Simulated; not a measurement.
# Se8La4Ru4, a composed functional: a self-consistent calculation at fixed positions

Program: an electronic-structure code (development build), plane waves with its own PAW datasets. The cell is a known structure type with other elements put in, then strained and with its atoms displaced. It was generated, and needn't be a real material.

## Input

Lengths are in Å, energies in eV and positions fractional. Keys for the starting density, mixing and convergence are left out.

```yaml
crystal:
  lattice:
    - [6.725685, 0.078815, -0.078179]
    - [0.087349, 7.504866, -0.030305]
    - [-0.996381, -0.039467, 7.083086]
  atoms:
    - { symbol: Se, position: [0.411342, 0.622254, 0.722085] }
    - { symbol: Se, position: [0.597544, 0.111595, 0.775923] }
    - { symbol: Se, position: [0.591149, 0.387544, 0.276905] }
    - { symbol: Se, position: [0.390322, 0.886987, 0.218011] }
    - { symbol: La, position: [0.818215, 0.046108, 0.200886] }
    - { symbol: La, position: [0.196225, 0.554556, 0.291638] }
    - { symbol: La, position: [0.19984, 0.942477, 0.79572] }
    - { symbol: La, position: [0.806732, 0.462723, 0.705166] }
    - { symbol: Ru, position: [0.424217, 0.158359, 0.455534] }
    - { symbol: Ru, position: [0.570161, 0.66316, 0.049834] }
    - { symbol: Ru, position: [0.580745, 0.837314, 0.546299] }
    - { symbol: Ru, position: [0.412861, 0.337136, 0.957283] }
    - { symbol: Se, position: [0.078344, 0.217998, 0.505378] }
    - { symbol: Se, position: [0.901108, 0.727995, 0.993331] }
    - { symbol: Se, position: [0.918421, 0.780208, 0.505004] }
    - { symbol: Se, position: [0.073976, 0.270438, 0.995188] }
kpoints:
  mp_grid: { grid: [3, 3, 3], shift: [0.0, 0.0, 0.0] }
magnetization:
  spin_polarized: false
scf:
  occupations: { method: fermi_dirac, width: 0.0239 }
  lower_state_search: "off"
hamiltonian:
  pseudopotentials: { kind: paw }
  xc:
    exchange: { pbe: { weight: 1.0, kappa: 0.472, mu: 0.227 } }
    correlation: pbe
basis:
  ecutwfc: 420
```

## Result

- Free energy: -92208.4211 eV per cell, -5763.0263 eV per atom (its zero depends on the PAW datasets)
- Energy extrapolated to zero smearing: -92208.4109 eV per cell
- Valence electrons: 236
- k-points at the start of the run: 14
- Spin: not polarised

Electrons near each atom are the smooth valence density's integral over a sphere (radii in Å: Se 1.40, La 1.40, Ru 1.40). The spheres may overlap, only waves up to 11 Å⁻¹ are summed, and the values aren't ionic charges.

| Atom | Electrons |
|---|---|
| Se 1 | 15.30 |
| Se 2 | 15.22 |
| Se 3 | 15.23 |
| Se 4 | 15.23 |
| La 5 | 8.26 |
| La 6 | 8.24 |
| La 7 | 8.29 |
| La 8 | 8.28 |
| Ru 9 | 15.18 |
| Ru 10 | 15.24 |
| Ru 11 | 15.24 |
| Ru 12 | 15.15 |
| Se 13 | 15.23 |
| Se 14 | 15.32 |
| Se 15 | 15.31 |
| Se 16 | 15.28 |

Long-wave Fourier components of the smooth valence density, as its integral over the cell times exp(-iG·r), in electrons:

| h k l | d, Å | Re | Im |
|---|---|---|---|
| 0 1 0 | 7.503 | 2.66 | 2.58 |
| 0 0 1 | 7.071 | 0.68 | 1.68 |
| 1 0 0 | 6.648 | -35.5 | 0.16 |
| 1 0 -1 | 5.255 | 1.96 | -1.37 |
| 0 1 -1 | 5.166 | -19.6 | -0.97 |
| 0 1 1 | 5.126 | -21.8 | 0.55 |
| 1 1 0 | 5.031 | -17.3 | -2.92 |
| 1 -1 0 | 4.923 | 21.4 | 0.97 |
| 1 0 1 | 4.516 | -2.38 | 0.33 |
| 1 1 -1 | 4.351 | 13.1 | 2.37 |
| 1 -1 -1 | 4.258 | 16.4 | 2.19 |
| 1 1 1 | 3.886 | 6.11 | -4.61 |
| 1 -1 1 | 3.852 | 5.32 | 1.30 |
| 0 2 0 | 3.752 | -43.0 | -1.24 |

This state isn't known to be the ground state.
